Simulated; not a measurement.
# WBr3, r2SCAN: a self-consistent calculation at fixed positions

Program: an electronic-structure code (development build), plane waves with its own PAW datasets. The system is an isolated atom, molecule or cluster in a periodic box.

## Input

Lengths are in Å, energies in eV and positions fractional. Keys for the starting density, mixing and convergence are left out.

```yaml
crystal:
  lattice:
    - [14.193515, 0.0, 0.0]
    - [0.0, 14.193515, 0.0]
    - [0.0, 0.0, 14.193515]
  atoms:
    - { symbol: W, position: [0.5, 0.5, 0.5], spin: 1 }
    - { symbol: Br, position: [0.675622072, 0.5, 0.5721485] }
    - { symbol: Br, position: [0.412188964, 0.652093176, 0.5721485] }
    - { symbol: Br, position: [0.412188964, 0.347906824, 0.5721485] }
kpoints:
  mp_grid: { grid: [1, 1, 1], shift: [0.0, 0.0, 0.0] }
magnetization:
  spin_polarized: true
scf:
  occupations: { method: gaussian, width: 0.0223 }
hamiltonian:
  pseudopotentials: { kind: paw }
  xc: r2scan
basis:
  ecutwfc: 500
```

## Result

- Free energy: -18773.6185 eV per cell, -4693.4046 eV per atom (its zero depends on the PAW datasets)
- Energy extrapolated to zero smearing: -18773.6185 eV per cell
- Valence electrons: 35
- k-points at the start of the run: 1
- Spin: collinear
- Total spin moment of the cell: about 3.0 μB

Electrons near each atom are the smooth valence density's integral over a sphere (radii in Å: W 1.40, Br 1.40). The spheres may overlap, only waves up to 11 Å⁻¹ are summed, and the values aren't ionic charges. The spin moments are the program's own, from other spheres that don't overlap.

| Atom | Electrons | Spin moment, μB |
|---|---|---|
| W 1 | 11.78 | 2.17 |
| Br 2 | 5.98 | -0.02 |
| Br 3 | 5.98 | -0.02 |
| Br 4 | 5.98 | -0.02 |

Long-wave Fourier components of the smooth valence density, as its integral over the cell times exp(-iG·r), in electrons:

| h k l | d, Å | Re | Im |
|---|---|---|---|
| 0 0 1 | 14.194 | -31.6 | 9.03 |
| 0 1 0 | 14.194 | -27.9 | 0.00 |
| 1 0 0 | 14.194 | -27.9 | -1.05 |
| 0 1 1 | 10.036 | 25.4 | -6.28 |
| 0 1 -1 | 10.036 | 25.4 | 6.28 |
| 1 0 1 | 10.036 | 25.9 | -5.37 |
| 1 0 -1 | 10.036 | 25.0 | 7.18 |
| 1 1 0 | 10.036 | 22.1 | -1.86 |
| 1 -1 0 | 10.036 | 22.1 | -1.86 |
| 1 1 1 | 8.195 | -19.7 | 5.67 |
| 1 1 -1 | 8.195 | -21.2 | -2.44 |
| 1 -1 1 | 8.195 | -19.7 | 5.67 |
| 1 -1 -1 | 8.195 | -21.2 | -2.44 |
| 0 0 2 | 7.097 | 23.2 | -14.3 |

This state isn't known to be the ground state.
